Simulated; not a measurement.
# AgCu2I4, PBE: a self-consistent calculation at fixed positions

Program: an electronic-structure code (development build), plane waves with its own PAW datasets. The cell is a known structure type with other elements put in, at an estimated volume. It was generated, and needn't be a real material.

## Input

Lengths are in Å, energies in eV and positions fractional. Keys for the starting density, mixing and convergence are left out.

```yaml
crystal:
  lattice:
    - [5.950702, 0.0, 0.0]
    - [0.0, 5.950702, 0.0]
    - [0.0, 0.0, 6.004532]
  atoms:
    - { symbol: Ag, position: [0.0, 0.0, 0.0] }
    - { symbol: Cu, position: [0.0, 0.5, 0.5] }
    - { symbol: Cu, position: [0.5, 0.0, 0.5] }
    - { symbol: I, position: [0.255, 0.255, 0.275] }
    - { symbol: I, position: [0.255, 0.745, 0.725] }
    - { symbol: I, position: [0.745, 0.745, 0.275] }
    - { symbol: I, position: [0.745, 0.255, 0.725] }
kpoints:
  mp_grid: { grid: [3, 3, 3], shift: [0.5, 0.5, 0.5] }
magnetization:
  spin_polarized: false
scf:
  occupations: { method: gaussian, width: 0.0151 }
  lower_state_search: "off"
hamiltonian:
  pseudopotentials: { kind: paw }
  xc: pbe
total_charge: 1
basis:
  ecutwfc: 420
```

## Result

- Free energy: -50900.6432 eV per cell, -7271.5205 eV per atom (its zero depends on the PAW datasets)
- Energy extrapolated to zero smearing: -50900.6426 eV per cell
- Valence electrons: 124
- k-points at the start of the run: 6
- Spin: not polarised

Electrons near each atom are the smooth valence density's integral over a sphere (radii in Å: Ag 1.40, Cu 1.40, I 1.40). The spheres may overlap, only waves up to 11 Å⁻¹ are summed, and the values aren't ionic charges.

| Atom | Electrons |
|---|---|
| Ag 1 | 18.10 |
| Cu 2 | 18.65 |
| Cu 3 | 18.65 |
| I 4 | 15.09 |
| I 5 | 15.09 |
| I 6 | 15.09 |
| I 7 | 15.09 |

Long-wave Fourier components of the smooth valence density, as its integral over the cell times exp(-iG·r), in electrons:

| h k l | d, Å | Re | Im |
|---|---|---|---|
| 0 0 1 | 6.005 | -27.3 | 0.00 |
| 0 1 0 | 5.951 | 15.0 | 0.00 |
| 1 0 0 | 5.951 | 15.0 | 0.00 |
| 0 1 1 | 4.227 | 15.4 | 0.00 |
| 0 1 -1 | 4.227 | 15.4 | 0.00 |
| 1 0 1 | 4.227 | 15.4 | 0.00 |
| 1 0 -1 | 4.227 | 15.4 | 0.00 |
| 1 1 0 | 4.208 | -17.3 | 0.00 |
| 1 -1 0 | 4.208 | -17.3 | 0.00 |
| 1 1 1 | 3.446 | 44.5 | 44.3 |
| 1 1 -1 | 3.446 | 44.5 | -44.3 |
| 1 -1 1 | 3.446 | 44.5 | -44.3 |
| 1 -1 -1 | 3.446 | 44.5 | 44.3 |
| 0 0 2 | 3.002 | 3.35 | 0.00 |

This state isn't known to be the ground state.
